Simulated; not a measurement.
# Ca2K2C2O6, r2SCAN: a self-consistent calculation at fixed positions

Program: an electronic-structure code (development build), plane waves with its own PAW datasets. The cell is a known structure type with other elements put in, then strained and with its atoms displaced. It was generated, and needn't be a real material.

## Input

Lengths are in Å, energies in eV and positions fractional. Keys for the starting density, mixing and convergence are left out.

```yaml
crystal:
  lattice:
    - [5.238075, 0.009715, -0.022343]
    - [-2.610624, 4.524645, 0.021888]
    - [-0.054039, 0.029929, 12.598951]
  atoms:
    - { symbol: Ca, position: [0.330418, 0.664204, 0.30499] }
    - { symbol: Ca, position: [0.663795, 0.333178, 0.809764] }
    - { symbol: K, position: [0.346322, 0.670597, 0.998798] }
    - { symbol: K, position: [0.661499, 0.321563, 0.500542] }
    - { symbol: C, position: [0.023869, 0.99799, 0.419052] }
    - { symbol: C, position: [0.99878, 0.011916, 0.92518] }
    - { symbol: O, position: [0.126315, 0.858565, 0.426995] }
    - { symbol: O, position: [0.268575, 0.128121, 0.927652] }
    - { symbol: O, position: [0.153806, 0.273892, 0.423752] }
    - { symbol: O, position: [0.859255, 0.132918, 0.918404] }
    - { symbol: O, position: [0.71742, 0.869742, 0.42089] }
    - { symbol: O, position: [0.85809, 0.741453, 0.924649] }
kpoints:
  mp_grid: { grid: [4, 4, 2], shift: [0.5, 0.0, 0.0] }
magnetization:
  spin_polarized: false
scf:
  occupations: { method: fermi_dirac, width: 0.0174 }
  lower_state_search: "off"
hamiltonian:
  pseudopotentials: { kind: paw }
  xc: r2scan
basis:
  ecutwfc: 500
```

## Result

- Free energy: -10646.7100 eV per cell, -887.2258 eV per atom (its zero depends on the PAW datasets)
- Energy extrapolated to zero smearing: -10646.7076 eV per cell
- Valence electrons: 82
- k-points at the start of the run: 16
- Spin: not polarised

Electrons near each atom are the smooth valence density's integral over a sphere (radii in Å: Ca 1.40, K 1.40, C 1.06, O 0.95). The spheres may overlap, only waves up to 11 Å⁻¹ are summed, and the values aren't ionic charges.

| Atom | Electrons |
|---|---|
| Ca 1 | 8.37 |
| Ca 2 | 8.37 |
| K 3 | 7.85 |
| K 4 | 7.85 |
| C 5 | 6.64 |
| C 6 | 6.95 |
| O 7 | 6.31 |
| O 8 | 6.09 |
| O 9 | 6.05 |
| O 10 | 6.19 |
| O 11 | 5.86 |
| O 12 | 6.11 |

Long-wave Fourier components of the smooth valence density, as its integral over the cell times exp(-iG·r), in electrons:

| h k l | d, Å | Re | Im |
|---|---|---|---|
| 0 0 1 | 12.598 | 0.31 | -0.11 |
| 0 0 2 | 6.299 | 26.4 | 44.6 |
| 1 0 0 | 4.542 | 2.90 | -0.23 |
| 0 1 0 | 4.529 | 5.51 | -0.07 |
| 1 -1 0 | 4.527 | 5.01 | 0.42 |
| 1 0 -1 | 4.280 | 14.2 | -1.02 |
| 1 -1 -1 | 4.274 | -12.5 | 2.72 |
| 0 1 1 | 4.269 | 14.1 | 2.72 |
| 1 0 1 | 4.266 | -14.2 | -0.75 |
| 0 1 -1 | 4.256 | -13.4 | 1.94 |
| 1 -1 1 | 4.247 | 14.1 | 2.57 |
| 0 0 3 | 4.199 | -0.08 | 0.74 |
| 1 -1 -2 | 3.693 | 9.13 | -10.3 |
| 1 0 -2 | 3.693 | 7.56 | -9.07 |

This state isn't known to be the ground state.
